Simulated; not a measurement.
# W4Zr2, a composed functional: a self-consistent calculation at fixed positions

Program: an electronic-structure code (development build), plane waves with its own PAW datasets. The cell matches entry 1539740 of the Crystallography Open Database, at 1.050 times its volume per atom.

## Input

Lengths are in Å, energies in eV and positions fractional. Keys for the starting density, mixing and convergence are left out.

```yaml
crystal:
  lattice:
    - [0.0, 3.869869, 3.869869]
    - [3.869869, 0.0, 3.869869]
    - [3.869869, 3.869869, 0.0]
  atoms:
    - { symbol: W, position: [0.625, 0.625, 0.625] }
    - { symbol: W, position: [0.125, 0.625, 0.625] }
    - { symbol: W, position: [0.625, 0.625, 0.125] }
    - { symbol: W, position: [0.625, 0.125, 0.625] }
    - { symbol: Zr, position: [0.0, 0.0, 0.0] }
    - { symbol: Zr, position: [0.25, 0.25, 0.25] }
kpoints:
  mp_grid: { grid: [2, 2, 2], shift: [0, 0, 0] }
magnetization:
  spin_polarized: false
scf:
  occupations: { method: fermi_dirac }
hamiltonian:
  pseudopotentials: { kind: paw }
  xc: { preset: r2scan0, exx: 0.196 }
basis:
  ecutwfc: 500
```

## Result

The hybrid ran on the mesh above. Its free energy and density were then corrected to a 4×4×4 mesh, by adding the change that an r2SCAN run showed between the two meshes.

- Free energy: -49965.8032 eV per cell, -8327.6339 eV per atom (its zero depends on the PAW datasets)
- Valence electrons: 80
- k-points at the start of the run: 3
- Spin: not polarised

Electrons near each atom are the smooth valence density's integral over a sphere (radii in Å: W 1.40, Zr 1.40). The spheres may overlap, only waves up to 11 Å⁻¹ are summed, and the values aren't ionic charges.

| Atom | Electrons |
|---|---|
| W 1 | 12.52 |
| W 2 | 12.52 |
| W 3 | 12.52 |
| W 4 | 12.52 |
| Zr 5 | 9.83 |
| Zr 6 | 9.83 |

Long-wave Fourier components of the smooth valence density, as its integral over the cell times exp(-iG·r), in electrons:

| h k l | d, Å | Re | Im |
|---|---|---|---|
| 0 0 1 | 4.468 | -6.14 | 6.14 |
| 0 1 0 | 4.468 | -6.14 | 6.14 |
| 1 0 0 | 4.468 | -6.14 | 6.14 |
| 1 1 1 | 4.468 | -6.14 | -6.14 |
| 0 1 -1 | 2.736 | 10.4 | 0.00 |
| 1 0 -1 | 2.736 | 10.4 | 0.00 |
| 1 1 2 | 2.736 | 10.4 | 0.00 |
| 1 2 1 | 2.736 | 10.4 | 0.00 |
| 1 -1 0 | 2.736 | 10.4 | 0.00 |
| 2 1 1 | 2.736 | 10.4 | 0.00 |
| 0 1 2 | 2.334 | 11.3 | 11.3 |
| 0 2 1 | 2.334 | 11.3 | 11.3 |
| 1 0 2 | 2.334 | 11.3 | 11.3 |
| 1 1 -1 | 2.334 | 11.3 | -11.3 |

This state isn't known to be the ground state.
